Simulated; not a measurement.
# K4HgSb2, r2SCAN: a self-consistent calculation at fixed positions

Program: an electronic-structure code (development build), plane waves with its own PAW datasets. The cell is a known structure type with other elements put in, then strained and with its atoms displaced. It was generated, and needn't be a real material.

## Input

Lengths are in Å, energies in eV and positions fractional. Keys for the starting density, mixing and convergence are left out.

```yaml
crystal:
  lattice:
    - [2.947581, 5.106178, 0.0185]
    - [-2.905148, 5.081679, 0.071201]
    - [-0.09771, -3.313829, 9.210275]
  atoms:
    - { symbol: K, position: [0.383176, 0.385302, 0.166108] }
    - { symbol: K, position: [0.599817, 0.626119, 0.836677] }
    - { symbol: Hg, position: [0.000644, 0.999923, 0.993613] }
    - { symbol: Sb, position: [0.087252, 0.10588, 0.267667] }
    - { symbol: Sb, position: [0.900679, 0.918497, 0.736687] }
    - { symbol: K, position: [0.190183, 0.208504, 0.620207] }
    - { symbol: K, position: [0.793406, 0.779315, 0.362801] }
kpoints:
  mp_grid: { grid: [4, 4, 2], shift: [0.5, 0.0, 0.0] }
magnetization:
  spin_polarized: false
scf:
  occupations: { method: fermi_dirac }
  lower_state_search: "off"
hamiltonian:
  pseudopotentials: { kind: paw }
  xc: r2scan
basis:
  ecutwfc: 500
```

## Result

- Free energy: -32999.2525 eV per cell, -4714.1789 eV per atom (its zero depends on the PAW datasets)
- Energy extrapolated to zero smearing: -32999.2523 eV per cell
- Valence electrons: 86
- k-points at the start of the run: 16
- Spin: not polarised

Electrons near each atom are the smooth valence density's integral over a sphere (radii in Å: K 1.40, Hg 1.40, Sb 1.40). The spheres may overlap, only waves up to 11 Å⁻¹ are summed, and the values aren't ionic charges.

| Atom | Electrons |
|---|---|
| K 1 | 7.84 |
| K 2 | 7.84 |
| Hg 3 | 18.88 |
| Sb 4 | 13.28 |
| Sb 5 | 13.36 |
| K 6 | 7.85 |
| K 7 | 7.85 |

Long-wave Fourier components of the smooth valence density, as its integral over the cell times exp(-iG·r), in electrons:

| h k l | d, Å | Re | Im |
|---|---|---|---|
| 0 0 1 | 9.238 | 13.1 | 0.10 |
| 1 0 0 | 5.003 | 30.9 | 0.34 |
| 0 1 0 | 4.995 | 30.1 | -1.10 |
| 1 1 -1 | 4.994 | 30.5 | -1.44 |
| 1 1 0 | 4.808 | 16.0 | -1.43 |
| 1 0 -1 | 4.791 | 17.3 | 0.01 |
| 0 1 -1 | 4.712 | 18.9 | -1.25 |
| 0 0 2 | 4.619 | -14.5 | 2.00 |
| 0 1 1 | 4.132 | -4.02 | 3.08 |
| 1 0 1 | 4.090 | -4.77 | 0.29 |
| 1 1 -2 | 4.069 | -1.89 | -1.65 |
| 1 1 1 | 3.784 | 16.9 | 3.34 |
| 1 0 -2 | 3.763 | 17.2 | -2.33 |
| 0 1 -2 | 3.690 | 17.8 | -1.19 |

This state isn't known to be the ground state.
